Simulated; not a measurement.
# PrNi2Ge2, PBE: a self-consistent calculation at fixed positions

Program: an electronic-structure code (development build), plane waves with its own PAW datasets. The cell is a known structure type with other elements put in, then strained and with its atoms displaced. It was generated, and needn't be a real material.

## Input

Lengths are in Å, energies in eV and positions fractional. Keys for the starting density, mixing and convergence are left out.

```yaml
crystal:
  lattice:
    - [0.013844, 4.196152, 0.028986]
    - [4.130389, 0.013844, 0.004652]
    - [2.066583, 2.070517, -4.782136]
  atoms:
    - { symbol: Pr, position: [0.994416, 0.985061, 0.019028] }
    - { symbol: Ni, position: [0.757994, 0.230491, 0.529256] }
    - { symbol: Ni, position: [0.212453, 0.726117, 0.527631] }
    - { symbol: Ge, position: [0.39782, 0.411084, 0.241781] }
    - { symbol: Ge, position: [0.661727, 0.666075, 0.71461] }
kpoints:
  mp_grid: { grid: [5, 5, 4], shift: [0.0, 0.5, 0.5] }
magnetization:
  spin_polarized: false
scf:
  occupations: { method: fermi_dirac }
  lower_state_search: "off"
hamiltonian:
  pseudopotentials: { kind: paw }
  xc: pbe
basis:
  ecutwfc: 420
```

## Result

- Free energy: -27206.2297 eV per cell, -5441.2459 eV per atom (its zero depends on the PAW datasets)
- Energy extrapolated to zero smearing: -27206.0058 eV per cell
- Valence electrons: 77
- k-points at the start of the run: 50
- Spin: not polarised

Electrons near each atom are the smooth valence density's integral over a sphere (radii in Å: Pr 1.40, Ni 1.38, Ge 1.40). The spheres may overlap, only waves up to 11 Å⁻¹ are summed, and the values aren't ionic charges.

| Atom | Electrons |
|---|---|
| Pr 1 | 10.47 |
| Ni 2 | 17.96 |
| Ni 3 | 17.95 |
| Ge 4 | 13.21 |
| Ge 5 | 13.64 |

Long-wave Fourier components of the smooth valence density, as its integral over the cell times exp(-iG·r), in electrons:

| h k l | d, Å | Re | Im |
|---|---|---|---|
| 0 0 1 | 4.799 | -24.5 | 4.34 |
| 1 0 0 | 3.864 | -2.73 | 3.43 |
| 1 0 1 | 3.825 | -11.8 | 0.50 |
| 0 1 0 | 3.797 | -7.75 | 4.30 |
| 0 1 1 | 3.791 | -6.25 | 1.31 |
| 1 1 1 | 2.953 | -2.95 | -6.87 |
| 1 -1 0 | 2.934 | -2.36 | 1.91 |
| 1 0 -1 | 2.561 | 14.1 | -4.70 |
| 0 1 -1 | 2.532 | 16.8 | -4.05 |
| 1 1 0 | 2.528 | 27.0 | 6.59 |
| 1 0 2 | 2.527 | 21.5 | -0.65 |
| 0 1 2 | 2.526 | 17.6 | -0.03 |
| 1 -1 -1 | 2.512 | 26.4 | 3.71 |
| 1 1 2 | 2.502 | 26.3 | -3.21 |

This state isn't known to be the ground state.
